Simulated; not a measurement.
# Mg2Ag2Sb2, RPBE: a self-consistent calculation at fixed positions

Program: an electronic-structure code (development build), plane waves with its own PAW datasets. The cell is a crystal's, with a point defect. It was generated, and needn't be a real material.

## Input

Lengths are in Å, energies in eV and positions fractional. Keys for the starting density, mixing and convergence are left out.

```yaml
crystal:
  lattice:
    - [-3.440388, -0.023688, 3.42523]
    - [3.396671, 0.041812, 3.381513]
    - [0.0655, 6.715805, 0.018124]
  atoms:
    - { symbol: Mg, position: [0.980074, 0.511967, 0.226428] }
    - { symbol: Ag, position: [0.546801, 0.043935, 0.744579] }
    - { symbol: Mg, position: [0.030104, 0.015869, 0.505716] }
    - { symbol: Ag, position: [0.483777, 0.473381, 0.028664] }
    - { symbol: Sb, position: [0.084603, 0.05533, 0.936185] }
    - { symbol: Sb, position: [0.472811, 0.585697, 0.489068] }
kpoints:
  mp_grid: { grid: [4, 4, 3], shift: [0.5, 0.0, 0.0] }
magnetization:
  spin_polarized: false
scf:
  occupations: { method: fermi_dirac }
  lower_state_search: "off"
hamiltonian:
  pseudopotentials: { kind: paw }
  xc: rpbe
basis:
  ecutwfc: 420
```

## Result

- Free energy: -32036.6956 eV per cell, -5339.4493 eV per atom (its zero depends on the PAW datasets)
- Energy extrapolated to zero smearing: -32036.6617 eV per cell
- Valence electrons: 88
- k-points at the start of the run: 24
- Spin: not polarised

Electrons near each atom are the smooth valence density's integral over a sphere (radii in Å: Mg 1.40, Ag 1.40, Sb 1.40). The spheres may overlap, only waves up to 11 Å⁻¹ are summed, and the values aren't ionic charges.

| Atom | Electrons |
|---|---|
| Mg 1 | 8.90 |
| Ag 2 | 18.13 |
| Mg 3 | 8.81 |
| Ag 4 | 17.98 |
| Sb 5 | 13.12 |
| Sb 6 | 13.05 |

Long-wave Fourier components of the smooth valence density, as the integral over the cell of the density times exp(-iG·r), in electrons:

| h k l | d, Å | Re | Im |
|---|---|---|---|
| 0 0 1 | 6.715 | 7.80 | 9.86 |
| 1 0 0 | 4.854 | -16.2 | -5.60 |
| 0 1 0 | 4.792 | 0.54 | -5.16 |
| 1 0 -1 | 3.953 | 0.18 | 11.4 |
| 0 1 1 | 3.933 | 0.79 | 19.1 |
| 1 0 1 | 3.916 | -2.95 | -17.7 |
| 0 1 -1 | 3.869 | -11.2 | -39.4 |
| 1 -1 0 | 3.418 | 17.1 | 1.77 |
| 1 1 0 | 3.403 | 16.7 | -2.45 |
| 0 0 2 | 3.357 | 15.7 | -0.23 |
| 1 -1 -1 | 3.070 | 6.98 | -2.81 |
| 1 1 1 | 3.042 | -2.48 | -2.09 |
| 1 1 -1 | 3.029 | 5.57 | 5.92 |
| 1 -1 1 | 3.022 | 5.49 | -12.5 |

This state isn't known to be the ground state.
